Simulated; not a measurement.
# Se4Er2, r2SCAN: a self-consistent calculation at fixed positions

Program: an electronic-structure code (development build), plane waves with its own PAW datasets. The system is an isolated atom, molecule or cluster in a periodic box.

## Input

Lengths are in Å, energies in eV and positions fractional. Keys for the starting density, mixing and convergence are left out.

```yaml
crystal:
  lattice:
    - [14.855003, 0.0, 0.0]
    - [0.0, 17.31752, 0.0]
    - [0.0, 0.0, 14.027005]
  atoms:
    - { symbol: Se, position: [0.384413286, 0.46186433, 0.573334129] }
    - { symbol: Er, position: [0.487858532, 0.55081197, 0.468662129] }
    - { symbol: Se, position: [0.41459459, 0.670249538, 0.542888637] }
    - { symbol: Se, position: [0.615586714, 0.553641634, 0.592895247] }
    - { symbol: Er, position: [0.444568327, 0.329750462, 0.508485762] }
    - { symbol: Se, position: [0.548573203, 0.415736943, 0.407104753] }
kpoints:
  mp_grid: { grid: [1, 1, 1], shift: [0.0, 0.0, 0.0] }
magnetization:
  spin_polarized: false
scf:
  occupations: { method: gaussian, width: 0.0414 }
  lower_state_search: standard
hamiltonian:
  pseudopotentials: { kind: paw }
  xc: r2scan
basis:
  ecutwfc: 500
```

## Result

- Free energy: -46106.0906 eV per cell, -7684.3484 eV per atom (its zero depends on the PAW datasets)
- Energy extrapolated to zero smearing: -46106.0605 eV per cell
- Valence electrons: 108
- k-points at the start of the run: 1
- Spin: not polarised

Electrons near each atom are the smooth valence density's integral over a sphere (radii in Å: Se 1.40, Er 1.40). The spheres may overlap, only waves up to 11 Å⁻¹ are summed, and the values aren't ionic charges.

| Atom | Electrons |
|---|---|
| Se 1 | 15.03 |
| Er 2 | 20.16 |
| Se 3 | 14.82 |
| Se 4 | 14.79 |
| Er 5 | 20.05 |
| Se 6 | 15.07 |

Long-wave Fourier components of the smooth valence density, as its integral over the cell times exp(-iG·r), in electrons:

| h k l | d, Å | Re | Im |
|---|---|---|---|
| 0 1 0 | 17.317 | -82.7 | -4.31 |
| 1 0 0 | 14.855 | -93.5 | -12.1 |
| 0 0 1 | 14.027 | -97.7 | 8.32 |
| 1 1 0 | 11.275 | 69.0 | 10.2 |
| 1 -1 0 | 11.275 | 73.2 | -0.09 |
| 0 1 1 | 10.900 | 66.8 | -2.24 |
| 0 1 -1 | 10.900 | 81.0 | 10.2 |
| 1 0 1 | 10.199 | 88.7 | 8.96 |
| 1 0 -1 | 10.199 | 81.2 | 16.9 |
| 1 1 1 | 8.788 | -58.2 | -11.1 |
| 1 1 -1 | 8.788 | -65.8 | -10.2 |
| 1 -1 1 | 8.788 | -74.1 | 3.94 |
| 1 -1 -1 | 8.788 | -57.5 | -6.61 |
| 0 2 0 | 8.659 | 30.6 | 3.29 |

This state isn't known to be the ground state.
